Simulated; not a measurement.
# TaAs3, r2SCAN: a self-consistent calculation at fixed positions

Program: an electronic-structure code (development build), plane waves with its own PAW datasets. The cell is a known structure type with other elements put in, at an estimated volume. It was generated, and needn't be a real material.

## Input

Lengths are in Å, energies in eV and positions fractional. Keys for the starting density, mixing and convergence are left out.

```yaml
crystal:
  lattice:
    - [4.567952, 0.0, 0.0]
    - [0.0, 4.567952, 0.0]
    - [0.0, 0.0, 4.567952]
  atoms:
    - { symbol: Ta, position: [0.0, 0.0, 0.0] }
    - { symbol: As, position: [0.5, 0.0, 0.0] }
    - { symbol: As, position: [0.0, 0.5, 0.0] }
    - { symbol: As, position: [0.0, 0.0, 0.5] }
kpoints:
  mp_grid: { grid: [4, 4, 4], shift: [0.0, 0.0, 0.0] }
magnetization:
  spin_polarized: false
scf:
  occupations: { method: fermi_dirac, width: 0.1157 }
  lower_state_search: "off"
hamiltonian:
  pseudopotentials: { kind: paw }
  xc: r2scan
basis:
  ecutwfc: 500
```

## Result

- Free energy: -24534.6997 eV per cell, -6133.6749 eV per atom (its zero depends on the PAW datasets)
- Energy extrapolated to zero smearing: -24534.6552 eV per cell
- Valence electrons: 58
- k-points at the start of the run: 10
- Spin: not polarised

Electrons near each atom are the smooth valence density's integral over a sphere (radii in Å: Ta 1.40, As 1.40). The spheres may overlap, only waves up to 11 Å⁻¹ are summed, and the values aren't ionic charges.

| Atom | Electrons |
|---|---|
| Ta 1 | 12.44 |
| As 2 | 14.37 |
| As 3 | 14.37 |
| As 4 | 14.37 |

Long-wave Fourier components of the smooth valence density, as its integral over the cell times exp(-iG·r), in electrons:

| h k l | d, Å | Re | Im |
|---|---|---|---|
| 0 0 1 | 4.568 | 21.9 | 0.00 |
| 0 1 0 | 4.568 | 21.9 | 0.00 |
| 1 0 0 | 4.568 | 21.9 | 0.00 |
| 0 1 1 | 3.230 | -3.18 | 0.00 |
| 0 1 -1 | 3.230 | -3.18 | 0.00 |
| 1 0 1 | 3.230 | -3.18 | 0.00 |
| 1 0 -1 | 3.230 | -3.18 | 0.00 |
| 1 1 0 | 3.230 | -3.18 | 0.00 |
| 1 -1 0 | 3.230 | -3.18 | 0.00 |
| 1 1 1 | 2.637 | -21.8 | 0.00 |
| 1 1 -1 | 2.637 | -21.8 | 0.00 |
| 1 -1 1 | 2.637 | -21.8 | 0.00 |
| 1 -1 -1 | 2.637 | -21.8 | 0.00 |
| 0 0 2 | 2.284 | 28.8 | 0.00 |

This state isn't known to be the ground state.
